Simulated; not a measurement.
# ErB6, PBE: a self-consistent calculation at fixed positions

Program: an electronic-structure code (development build), plane waves with its own PAW datasets. The cell matches entry 5910118 of the Crystallography Open Database, at 1.046 times its volume per atom.

## Input

Lengths are in Å, energies in eV and positions fractional. Keys for the starting density, mixing and convergence are left out.

```yaml
crystal:
  lattice:
    - [4.16391907, 0.0, 0.0]
    - [0.0, 4.16391907, 0.0]
    - [0.0, 0.0, 4.16391907]
  atoms:
    - { symbol: Er, position: [0.0, 0.0, 0.0], spin: 3.0 }
    - { symbol: B, position: [0.5, 0.5, 0.207] }
    - { symbol: B, position: [0.5, 0.5, 0.793] }
    - { symbol: B, position: [0.207, 0.5, 0.5] }
    - { symbol: B, position: [0.793, 0.5, 0.5] }
    - { symbol: B, position: [0.5, 0.207, 0.5] }
    - { symbol: B, position: [0.5, 0.793, 0.5] }
kpoints:
  mp_grid: { grid: [4, 4, 4], shift: [0.0, 0.0, 0.0] }
magnetization:
  spin_polarized: true
scf:
  occupations: { method: gaussian, width: 0.0227 }
hamiltonian:
  pseudopotentials: { kind: paw }
  xc: pbe
basis:
  ecutwfc: 420
```

## Result

- Free energy: -13025.5204 eV per cell, -1860.7886 eV per atom (its zero depends on the PAW datasets)
- Energy extrapolated to zero smearing: -13025.5185 eV per cell
- Valence electrons: 40
- k-points at the start of the run: 36 (the crystal's symmetry wasn't imposed)
- Spin: collinear
- Total spin moment of the cell: about 2.3 μB

Electrons near each atom are the smooth valence density's integral over a sphere (radii in Å: Er 1.40, B 1.15). The spheres may overlap, only waves up to 11 Å⁻¹ are summed, and the values aren't ionic charges. The spin moments are the program's own, from other spheres that don't overlap.

| Atom | Electrons | Spin moment, μB |
|---|---|---|
| Er 1 | 19.82 | 2.35 |
| B 2 | 3.61 | 0.00 |
| B 3 | 3.61 | 0.00 |
| B 4 | 3.61 | 0.00 |
| B 5 | 3.61 | 0.00 |
| B 6 | 3.61 | 0.00 |
| B 7 | 3.61 | 0.00 |

Long-wave Fourier components of the smooth valence density, as its integral over the cell times exp(-iG·r), in electrons:

| h k l | d, Å | Re | Im |
|---|---|---|---|
| 0 0 1 | 4.164 | 10.0 | 0.00 |
| 0 1 0 | 4.164 | 10.0 | 0.00 |
| 1 0 0 | 4.164 | 10.0 | 0.00 |
| 0 1 1 | 2.944 | 15.6 | 0.00 |
| 0 1 -1 | 2.944 | 15.6 | 0.00 |
| 1 0 1 | 2.944 | 15.6 | 0.00 |
| 1 0 -1 | 2.944 | 15.6 | 0.00 |
| 1 1 0 | 2.944 | 15.6 | 0.00 |
| 1 -1 0 | 2.944 | 15.6 | 0.00 |
| 1 1 1 | 2.404 | 13.9 | 0.00 |
| 1 1 -1 | 2.404 | 13.9 | 0.00 |
| 1 -1 1 | 2.404 | 13.9 | 0.00 |
| 1 -1 -1 | 2.404 | 13.9 | 0.00 |
| 0 0 2 | 2.082 | 12.2 | 0.00 |

This state isn't known to be the ground state. An open f shell has many self-consistent states, and a run often ends in a higher one.
